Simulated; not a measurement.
# Ge4Yb2Fe8, r2SCAN: a self-consistent calculation at fixed positions

Program: an electronic-structure code (development build), plane waves with its own PAW datasets. The cell matches entry 1536598 of the Crystallography Open Database, at 1.010 times its volume per atom.

## Input

Lengths are in Å, energies in eV and positions fractional. Keys for the starting density, mixing and convergence are left out.

```yaml
crystal:
  lattice:
    - [7.252604, 0.0, 0.0]
    - [0.0, 7.252604, 0.0]
    - [0.0, 0.0, 3.889649]
  atoms:
    - { symbol: Ge, position: [0.2146, 0.7854, 0.0] }
    - { symbol: Ge, position: [0.7146, 0.7146, 0.5] }
    - { symbol: Ge, position: [0.7854, 0.2146, 0.0] }
    - { symbol: Ge, position: [0.2854, 0.2854, 0.5] }
    - { symbol: Yb, position: [0.0, 0.0, 0.5] }
    - { symbol: Yb, position: [0.5, 0.5, 0.0] }
    - { symbol: Fe, position: [0.092, 0.358, 0.0] }
    - { symbol: Fe, position: [0.142, 0.592, 0.5] }
    - { symbol: Fe, position: [0.908, 0.642, 0.0] }
    - { symbol: Fe, position: [0.858, 0.408, 0.5] }
    - { symbol: Fe, position: [0.592, 0.142, 0.5] }
    - { symbol: Fe, position: [0.642, 0.908, 0.0] }
    - { symbol: Fe, position: [0.408, 0.858, 0.5] }
    - { symbol: Fe, position: [0.358, 0.092, 0.0] }
kpoints:
  mp_grid: { grid: [3, 3, 5], shift: [0.0, 0.0, 0.5] }
magnetization:
  spin_polarized: false
scf:
  occupations: { method: fermi_dirac, width: 0.0788 }
  lower_state_search: standard
hamiltonian:
  pseudopotentials: { kind: paw }
  xc: r2scan
basis:
  ecutwfc: 500
```

## Result

- Free energy: -80707.5725 eV per cell, -5764.8266 eV per atom (its zero depends on the PAW datasets)
- Energy extrapolated to zero smearing: -80707.2701 eV per cell
- Valence electrons: 232
- k-points at the start of the run: 9
- Spin: not polarised

Electrons near each atom are the smooth valence density's integral over a sphere (radii in Å: Ge 1.40, Yb 1.40, Fe 1.40). The spheres may overlap, only waves up to 11 Å⁻¹ are summed, and the values aren't ionic charges.

| Atom | Electrons |
|---|---|
| Ge 1 | 13.39 |
| Ge 2 | 13.39 |
| Ge 3 | 13.39 |
| Ge 4 | 13.39 |
| Yb 5 | 22.01 |
| Yb 6 | 22.01 |
| Fe 7 | 15.92 |
| Fe 8 | 15.92 |
| Fe 9 | 15.92 |
| Fe 10 | 15.92 |
| Fe 11 | 15.92 |
| Fe 12 | 15.92 |
| Fe 13 | 15.92 |
| Fe 14 | 15.92 |

Long-wave Fourier components of the smooth valence density, as its integral over the cell times exp(-iG·r), in electrons:

| h k l | d, Å | Re | Im |
|---|---|---|---|
| 1 1 0 | 5.128 | -15.9 | 0.00 |
| 1 -1 0 | 5.128 | -15.9 | 0.00 |
| 0 2 0 | 3.626 | 7.34 | 0.00 |
| 2 0 0 | 3.626 | 7.34 | 0.00 |
| 0 1 1 | 3.428 | -15.8 | 0.00 |
| 0 1 -1 | 3.428 | -15.8 | 0.00 |
| 1 0 1 | 3.428 | -15.8 | 0.00 |
| 1 0 -1 | 3.428 | -15.8 | 0.00 |
| 1 2 0 | 3.244 | 8.42 | 0.00 |
| 1 -2 0 | 3.244 | -8.42 | 0.00 |
| 2 1 0 | 3.244 | 8.42 | 0.00 |
| 2 -1 0 | 3.244 | -8.42 | 0.00 |
| 1 1 1 | 3.099 | -2.22 | 0.00 |
| 1 1 -1 | 3.099 | -2.22 | 0.00 |

This state isn't known to be the ground state.
